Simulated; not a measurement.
# Br2Li2O4H8, r2SCAN: a self-consistent calculation at fixed positions

Program: an electronic-structure code (development build), plane waves with its own PAW datasets. The cell is a slab in vacuum. It was generated, and needn't be a real material.

## Input

Lengths are in Å, energies in eV and positions fractional. Keys for the starting density, mixing and convergence are left out.

```yaml
crystal:
  lattice:
    - [5.372701, 0.0, 0.0]
    - [-0.706774, 6.226632, 0.0]
    - [0.0, 0.0, 16.198969]
  atoms:
    - { symbol: Br, position: [0.682786, 0.294949, 0.028539] }
    - { symbol: Br, position: [0.863511, 0.151218, 0.280909] }
    - { symbol: Li, position: [0.53084, 0.658853, 0.123272] }
    - { symbol: Li, position: [0.031666, 0.779126, 0.199464] }
    - { symbol: O, position: [0.679802, 0.611527, 0.234327] }
    - { symbol: O, position: [0.868642, 0.83235, 0.095213] }
    - { symbol: O, position: [0.164767, 0.492846, 0.157592] }
    - { symbol: O, position: [0.381314, 0.938874, 0.169569] }
    - { symbol: H, position: [0.622674, 0.72003, 0.277607] }
    - { symbol: H, position: [0.91223, 0.734841, 0.043551] }
    - { symbol: H, position: [0.020821, 0.456398, 0.121373] }
    - { symbol: H, position: [0.549287, 0.968623, 0.209335] }
    - { symbol: H, position: [0.143134, 0.428356, 0.206962] }
    - { symbol: H, position: [0.402543, 0.01388, 0.124128] }
    - { symbol: H, position: [0.687787, 0.464316, 0.250553] }
    - { symbol: H, position: [0.855414, 0.97163, 0.076523] }
kpoints:
  mp_grid: { grid: [4, 3, 1], shift: [0.0, 0.5, 0.0] }
magnetization:
  spin_polarized: false
scf:
  occupations: { method: fermi_dirac }
  lower_state_search: "off"
hamiltonian:
  pseudopotentials: { kind: paw }
  xc: r2scan
basis:
  ecutwfc: 500
```

## Result

- Free energy: -8404.8101 eV per cell, -525.3006 eV per atom (its zero depends on the PAW datasets)
- Energy extrapolated to zero smearing: -8404.8101 eV per cell
- Valence electrons: 52
- k-points at the start of the run: 7
- Spin: not polarised

Electrons near each atom are the smooth valence density's integral over a sphere (radii in Å: Br 1.40, Li 1.40, O 0.95, H 0.66). The spheres may overlap, only waves up to 11 Å⁻¹ are summed, and the values aren't ionic charges.

| Atom | Electrons |
|---|---|
| Br 1 | 6.08 |
| Br 2 | 6.10 |
| Li 3 | 3.00 |
| Li 4 | 3.11 |
| O 5 | 5.98 |
| O 6 | 5.99 |
| O 7 | 6.10 |
| O 8 | 6.03 |
| H 9 | 0.85 |
| H 10 | 0.79 |
| H 11 | 1.01 |
| H 12 | 0.75 |
| H 13 | 1.25 |
| H 14 | 1.33 |
| H 15 | 1.04 |
| H 16 | 1.13 |

Long-wave Fourier components of the smooth valence density, as its integral over the cell times exp(-iG·r), in electrons:

| h k l | d, Å | Re | Im |
|---|---|---|---|
| 0 0 1 | 16.199 | 23.5 | -37.9 |
| 0 0 2 | 8.100 | -12.9 | -24.4 |
| 0 1 0 | 6.227 | -1.14 | 5.35 |
| 0 1 1 | 5.812 | 5.47 | 4.16 |
| 0 1 -1 | 5.812 | -7.69 | 2.59 |
| 0 0 3 | 5.400 | -11.2 | 0.69 |
| 1 0 0 | 5.338 | 1.61 | 11.0 |
| 1 0 1 | 5.070 | 5.24 | 2.28 |
| 1 0 -1 | 5.070 | -5.73 | 5.50 |
| 0 1 2 | 4.936 | 10.8 | -3.97 |
| 0 1 -2 | 4.936 | -8.71 | -6.15 |
| 1 0 2 | 4.457 | -3.00 | 1.29 |
| 1 0 -2 | 4.457 | 2.23 | 1.51 |
| 1 -1 0 | 4.300 | -1.02 | 0.63 |

This state isn't known to be the ground state.
